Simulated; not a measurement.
# Co4As8, a composed functional: a self-consistent calculation at fixed positions

Program: an electronic-structure code (development build), plane waves with its own PAW datasets. The cell is disordered. It was generated, and needn't be a real material.

## Input

Lengths are in Å, energies in eV and positions fractional. Keys for the starting density, mixing and convergence are left out.

```yaml
crystal:
  lattice:
    - [5.679073, 0.661625, 0.220355]
    - [0.190408, 4.92098, 0.34225]
    - [-0.283564, -1.177379, 6.588344]
  atoms:
    - { symbol: Co, position: [0.761446, 0.356823, 0.550559] }
    - { symbol: Co, position: [0.420876, 0.191852, 0.826708] }
    - { symbol: Co, position: [0.997363, 0.912003, 0.387983] }
    - { symbol: Co, position: [0.590368, 0.681256, 0.859471] }
    - { symbol: As, position: [0.217147, 0.61173, 0.039836] }
    - { symbol: As, position: [0.661152, 0.135484, 0.173909] }
    - { symbol: As, position: [0.000171, 0.707476, 0.720871] }
    - { symbol: As, position: [0.41246, 0.081789, 0.458396] }
    - { symbol: As, position: [0.213978, 0.114758, 0.133094] }
    - { symbol: As, position: [0.896977, 0.189847, 0.880537] }
    - { symbol: As, position: [0.353002, 0.600953, 0.498764] }
    - { symbol: As, position: [0.67134, 0.646799, 0.260027] }
kpoints:
  mp_grid: { grid: [3, 4, 3], shift: [0.0, 0.5, 0.5] }
magnetization:
  spin_polarized: false
scf:
  occupations: { method: fermi_dirac }
  lower_state_search: "off"
hamiltonian:
  pseudopotentials: { kind: paw }
  xc: { exchange: r2scan, correlation: pbe }
basis:
  ecutwfc: 500
```

## Result

- Free energy: -59426.3599 eV per cell, -4952.1967 eV per atom (its zero depends on the PAW datasets)
- Energy extrapolated to zero smearing: -59426.1776 eV per cell
- Valence electrons: 188
- k-points at the start of the run: 18
- Spin: not polarised

Electrons near each atom are the smooth valence density's integral over a sphere (radii in Å: Co 1.39, As 1.40). The spheres may overlap, only waves up to 11 Å⁻¹ are summed, and the values aren't ionic charges.

| Atom | Electrons |
|---|---|
| Co 1 | 16.72 |
| Co 2 | 16.59 |
| Co 3 | 16.71 |
| Co 4 | 16.48 |
| As 5 | 14.25 |
| As 6 | 14.40 |
| As 7 | 14.29 |
| As 8 | 14.47 |
| As 9 | 14.43 |
| As 10 | 14.24 |
| As 11 | 14.38 |
| As 12 | 14.33 |

Long-wave Fourier components of the smooth valence density, as its integral over the cell times exp(-iG·r), in electrons:

| h k l | d, Å | Re | Im |
|---|---|---|---|
| 0 0 1 | 6.659 | -1.34 | 0.97 |
| 1 0 0 | 5.651 | -13.1 | 4.28 |
| 0 1 0 | 4.848 | 5.14 | -2.14 |
| 1 0 -1 | 4.325 | 0.76 | -6.47 |
| 1 0 1 | 4.293 | -5.04 | -6.56 |
| 0 1 -1 | 4.134 | -0.35 | 10.5 |
| 1 1 0 | 3.998 | 14.7 | 1.90 |
| 0 1 1 | 3.735 | 4.78 | -23.6 |
| 1 1 -1 | 3.577 | -11.5 | 2.37 |
| 1 -1 0 | 3.427 | 2.92 | -18.7 |
| 0 0 2 | 3.329 | 4.93 | 18.3 |
| 1 1 1 | 3.295 | -14.8 | -5.83 |
| 1 -1 1 | 3.139 | 6.64 | 11.6 |
| 1 -1 -1 | 2.964 | 3.11 | 29.1 |

This state isn't known to be the ground state.
